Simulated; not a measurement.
# Ti2As2Rh2, r2SCAN with spin-orbit coupling: a self-consistent calculation at fixed positions

Program: an electronic-structure code (development build), plane waves with its own PAW datasets. The cell is a known structure type with other elements put in, at an estimated volume. It was generated, and needn't be a real material.

## Input

Lengths are in Å, energies in eV and positions fractional. Keys for the starting density, mixing and convergence are left out.

```yaml
crystal:
  lattice:
    - [3.764779, 0.0, 0.0]
    - [0.0, 3.764779, 0.0]
    - [0.0, 0.0, 7.098392]
  atoms:
    - { symbol: Ti, position: [0.75, 0.25, 0.0], spin: 1, spin_axis: [0.0, 0.0, 1.0] }
    - { symbol: Ti, position: [0.25, 0.75, 0.0], spin: 1, spin_axis: [0.0, 0.0, 1.0] }
    - { symbol: As, position: [0.25, 0.25, 0.259] }
    - { symbol: As, position: [0.75, 0.75, 0.741] }
    - { symbol: Rh, position: [0.25, 0.25, 0.656], spin: 1, spin_axis: [0.0, 0.0, 1.0] }
    - { symbol: Rh, position: [0.75, 0.75, 0.344], spin: 1, spin_axis: [0.0, 0.0, 1.0] }
kpoints:
  mp_grid: { grid: [5, 5, 3], shift: [0.5, 0.5, 0.5] }
magnetization:
  noncollinear: true
  spin_orbit: true
scf:
  occupations: { method: gaussian, width: 0.0169 }
hamiltonian:
  pseudopotentials: { kind: paw_fr }
  xc: r2scan
basis:
  ecutwfc: 500
```

## Result

- Free energy: -27549.7386 eV per cell, -4591.6231 eV per atom (its zero depends on the PAW datasets)
- Energy extrapolated to zero smearing: -27549.7380 eV per cell
- Valence electrons: 88
- k-points at the start of the run: 12
- Spin: spinor wavefunctions
- Total spin moment of the cell: about (0.0, 0.0, 1.0) μB

Electrons near each atom are the smooth valence density's integral over a sphere (radii in Å: Ti 1.40, As 1.40, Rh 1.40). The spheres may overlap, only waves up to 11 Å⁻¹ are summed, and the values aren't ionic charges. The spin moments are the program's own, under a smooth weight round each atom that overlaps its neighbours', so an atom can show some of a neighbour's spin and they needn't add up to the total.

| Atom | Electrons | Spin moment (x, y, z), μB |
|---|---|---|
| Ti 1 | 11.14 | 0.00, 0.00, 0.14 |
| Ti 2 | 11.14 | 0.00, 0.00, 0.14 |
| As 3 | 14.28 | 0.00, 0.00, 0.03 |
| As 4 | 14.28 | 0.00, 0.00, 0.03 |
| Rh 5 | 16.02 | 0.00, 0.00, 0.27 |
| Rh 6 | 16.02 | 0.00, 0.00, 0.27 |

Long-wave Fourier components of the smooth valence density, as the integral over the cell of the density times exp(-iG·r), in electrons:

| h k l | d, Å | Re | Im |
|---|---|---|---|
| 0 0 1 | 7.098 | 2.75 | 0.00 |
| 0 0 2 | 3.549 | -14.8 | 0.00 |
| 0 1 1 | 3.326 | -2.03 | 0.00 |
| 0 1 -1 | 3.326 | 2.03 | 0.00 |
| 1 0 1 | 3.326 | -2.03 | 0.00 |
| 1 0 -1 | 3.326 | 2.03 | 0.00 |
| 1 1 0 | 2.662 | -24.6 | 0.00 |
| 1 -1 0 | 2.662 | 24.6 | 0.00 |
| 0 1 2 | 2.583 | -15.2 | 0.00 |
| 0 1 -2 | 2.583 | 15.2 | 0.00 |
| 1 0 2 | 2.583 | -15.2 | 0.00 |
| 1 0 -2 | 2.583 | 15.2 | 0.00 |
| 1 1 1 | 2.493 | 23.1 | 0.00 |
| 1 1 -1 | 2.493 | 23.1 | 0.00 |

This state isn't known to be the ground state.
